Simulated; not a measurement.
# P16La16, a composed functional: a self-consistent calculation at fixed positions

Program: an electronic-structure code (development build), plane waves with its own PAW datasets. The cell is strained, with displaced atoms. It was generated, and needn't be a real material.

## Input

Lengths are in Å, energies in eV and positions fractional. Keys for the starting density, mixing and convergence are left out.

```yaml
crystal:
  lattice:
    - [2.979866, -2.862703, 5.894016]
    - [-0.032978, -9.015264, -3.144097]
    - [11.938029, 2.968778, -2.903253]
  atoms:
    - { symbol: P, position: [0.384883, 0.592771, 0.153743] }
    - { symbol: P, position: [0.359363, 0.343222, 0.409081] }
    - { symbol: P, position: [0.373665, 0.092055, 0.657705] }
    - { symbol: P, position: [0.381611, 0.836526, 0.902809] }
    - { symbol: P, position: [0.879807, 0.963935, 0.77794] }
    - { symbol: P, position: [0.875901, 0.718139, 0.029851] }
    - { symbol: P, position: [0.892611, 0.468621, 0.280324] }
    - { symbol: P, position: [0.881087, 0.218271, 0.533384] }
    - { symbol: P, position: [0.127189, 0.78761, 0.474764] }
    - { symbol: P, position: [0.120655, 0.528864, 0.721502] }
    - { symbol: P, position: [0.122978, 0.276612, 0.973582] }
    - { symbol: P, position: [0.12275, 0.040418, 0.220819] }
    - { symbol: P, position: [0.617646, 0.155865, 0.090689] }
    - { symbol: P, position: [0.617451, 0.915121, 0.346188] }
    - { symbol: P, position: [0.625476, 0.66265, 0.597083] }
    - { symbol: P, position: [0.632216, 0.39874, 0.838771] }
    - { symbol: La, position: [0.006074, 0.996829, 0.00133] }
    - { symbol: La, position: [0.994975, 0.747112, 0.257227] }
    - { symbol: La, position: [0.002969, 0.498363, 0.499682] }
    - { symbol: La, position: [0.992237, 0.250274, 0.751801] }
    - { symbol: La, position: [0.501974, 0.376173, 0.632134] }
    - { symbol: La, position: [0.499163, 0.120824, 0.874355] }
    - { symbol: La, position: [0.495395, 0.86732, 0.12682] }
    - { symbol: La, position: [0.489755, 0.629959, 0.379511] }
    - { symbol: La, position: [0.74248, 0.188346, 0.312549] }
    - { symbol: La, position: [0.763839, 0.935198, 0.561006] }
    - { symbol: La, position: [0.743014, 0.686891, 0.816363] }
    - { symbol: La, position: [0.752057, 0.439825, 0.058875] }
    - { symbol: La, position: [0.256668, 0.560503, 0.928692] }
    - { symbol: La, position: [0.250355, 0.307674, 0.184405] }
    - { symbol: La, position: [0.25175, 0.072059, 0.43681] }
    - { symbol: La, position: [0.245396, 0.809568, 0.689689] }
kpoints:
  mp_grid: { grid: [3, 2, 2], shift: [0.5, 0.0, 0.0] }
magnetization:
  spin_polarized: false
scf:
  occupations: { method: fermi_dirac, width: 0.0297 }
  lower_state_search: "off"
hamiltonian:
  pseudopotentials: { kind: paw }
  xc:
    exchange: { pbe: { weight: 1.0, kappa: 1.082, mu: 0.1029 } }
    correlation: lyp
basis:
  ecutwfc: 420
```

## Result

- Free energy: -109785.4386 eV per cell, -3430.7950 eV per atom (its zero depends on the PAW datasets)
- Energy extrapolated to zero smearing: -109785.4270 eV per cell
- Valence electrons: 256
- k-points at the start of the run: 8
- Spin: not polarised

Electrons near each atom are the smooth valence density's integral over a sphere (radii in Å: P 1.39, La 1.40). The spheres may overlap, only waves up to 11 Å⁻¹ are summed, and the values aren't ionic charges.

| Atom | Electrons |
|---|---|
| P 1 | 4.55 |
| P 2 | 4.59 |
| P 3 | 4.52 |
| P 4 | 4.61 |
| P 5 | 4.57 |
| P 6 | 4.56 |
| P 7 | 4.56 |
| P 8 | 4.57 |
| P 9 | 4.61 |
| P 10 | 4.59 |
| P 11 | 4.57 |
| P 12 | 4.57 |
| P 13 | 4.54 |
| P 14 | 4.58 |
| P 15 | 4.55 |
| P 16 | 4.64 |
| La 17 | 8.21 |
| La 18 | 8.19 |
| La 19 | 8.23 |
| La 20 | 8.23 |
| La 21 | 8.21 |
| La 22 | 8.22 |
| La 23 | 8.21 |
| La 24 | 8.19 |
| La 25 | 8.20 |
| La 26 | 8.23 |
| La 27 | 8.24 |
| La 28 | 8.22 |
| La 29 | 8.22 |
| La 30 | 8.25 |
| La 31 | 8.25 |
| La 32 | 8.24 |

Long-wave Fourier components of the smooth valence density, as its integral over the cell times exp(-iG·r), in electrons:

| h k l | d, Å | Re | Im |
|---|---|---|---|
| 0 0 1 | 12.396 | -0.08 | 1.69 |
| 0 1 0 | 9.369 | -0.05 | -0.05 |
| 0 1 -1 | 8.138 | 0.12 | 0.94 |
| 1 0 0 | 7.101 | 0.43 | -1.22 |
| 0 1 1 | 6.950 | -1.42 | -1.11 |
| 1 0 1 | 6.530 | -2.73 | 0.54 |
| 0 0 2 | 6.198 | -0.61 | 1.48 |
| 1 1 0 | 6.027 | -0.60 | -0.92 |
| 1 0 -1 | 5.849 | -0.67 | 0.94 |
| 0 1 -2 | 5.606 | 1.12 | 0.68 |
| 1 1 1 | 5.427 | -0.08 | 0.66 |
| 1 1 -1 | 5.413 | 0.42 | -4.66 |
| 1 -1 0 | 5.351 | 0.60 | 0.84 |
| 1 -1 1 | 5.290 | 0.67 | -0.90 |

This state isn't known to be the ground state.
